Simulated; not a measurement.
# Hg4Cl8, LDA: a self-consistent calculation at fixed positions

Program: an electronic-structure code (development build), plane waves with its own PAW datasets. The cell is a known structure type with other elements put in, at an estimated volume. It was generated, and needn't be a real material.

## Input

Lengths are in Å, energies in eV and positions fractional. Keys for the starting density, mixing and convergence are left out.

```yaml
crystal:
  lattice:
    - [8.862064, 0.0, 0.0]
    - [0.0, 7.553257, 0.0]
    - [0.0, 0.0, 4.462863]
  atoms:
    - { symbol: Hg, position: [0.087, 0.265, 0.25] }
    - { symbol: Hg, position: [0.913, 0.735, 0.75] }
    - { symbol: Hg, position: [0.587, 0.235, 0.75] }
    - { symbol: Hg, position: [0.413, 0.765, 0.25] }
    - { symbol: Cl, position: [0.07, 0.86, 0.25] }
    - { symbol: Cl, position: [0.93, 0.14, 0.75] }
    - { symbol: Cl, position: [0.57, 0.64, 0.75] }
    - { symbol: Cl, position: [0.43, 0.36, 0.25] }
    - { symbol: Cl, position: [0.83, 0.48, 0.25] }
    - { symbol: Cl, position: [0.17, 0.52, 0.75] }
    - { symbol: Cl, position: [0.33, 0.02, 0.75] }
    - { symbol: Cl, position: [0.67, 0.98, 0.25] }
kpoints:
  mp_grid: { grid: [2, 3, 4], shift: [0.0, 0.0, 0.0] }
magnetization:
  spin_polarized: false
scf:
  occupations: { method: fermi_dirac }
  lower_state_search: "off"
hamiltonian:
  pseudopotentials: { kind: paw }
  xc: lda
basis:
  ecutwfc: 420
```

## Result

- Free energy: -62445.3881 eV per cell, -5203.7823 eV per atom (its zero depends on the PAW datasets)
- Energy extrapolated to zero smearing: -62445.3648 eV per cell
- Valence electrons: 136
- k-points at the start of the run: 12
- Spin: not polarised

Electrons near each atom are the smooth valence density's integral over a sphere (radii in Å: Hg 1.40, Cl 1.28). The spheres may overlap, only waves up to 11 Å⁻¹ are summed, and the values aren't ionic charges.

| Atom | Electrons |
|---|---|
| Hg 1 | 18.24 |
| Hg 2 | 18.24 |
| Hg 3 | 18.24 |
| Hg 4 | 18.24 |
| Cl 5 | 6.05 |
| Cl 6 | 6.05 |
| Cl 7 | 6.05 |
| Cl 8 | 6.05 |
| Cl 9 | 6.04 |
| Cl 10 | 6.04 |
| Cl 11 | 6.04 |
| Cl 12 | 6.04 |

Long-wave Fourier components of the smooth valence density, as its integral over the cell times exp(-iG·r), in electrons:

| h k l | d, Å | Re | Im |
|---|---|---|---|
| 1 1 0 | 5.749 | -3.33 | 0.00 |
| 1 -1 0 | 5.749 | -3.33 | 0.00 |
| 2 0 0 | 4.431 | 31.0 | 0.00 |
| 1 0 1 | 3.986 | -22.5 | 0.00 |
| 1 0 -1 | 3.986 | 22.5 | 0.00 |
| 2 1 0 | 3.822 | -39.0 | 0.00 |
| 2 -1 0 | 3.822 | 39.0 | 0.00 |
| 0 2 0 | 3.777 | -42.9 | 0.00 |
| 1 1 1 | 3.525 | -36.7 | 0.00 |
| 1 1 -1 | 3.525 | 36.7 | 0.00 |
| 1 -1 1 | 3.525 | 36.7 | 0.00 |
| 1 -1 -1 | 3.525 | -36.7 | 0.00 |
| 1 2 0 | 3.474 | 8.68 | 0.00 |
| 1 -2 0 | 3.474 | -8.68 | 0.00 |

This state isn't known to be the ground state.
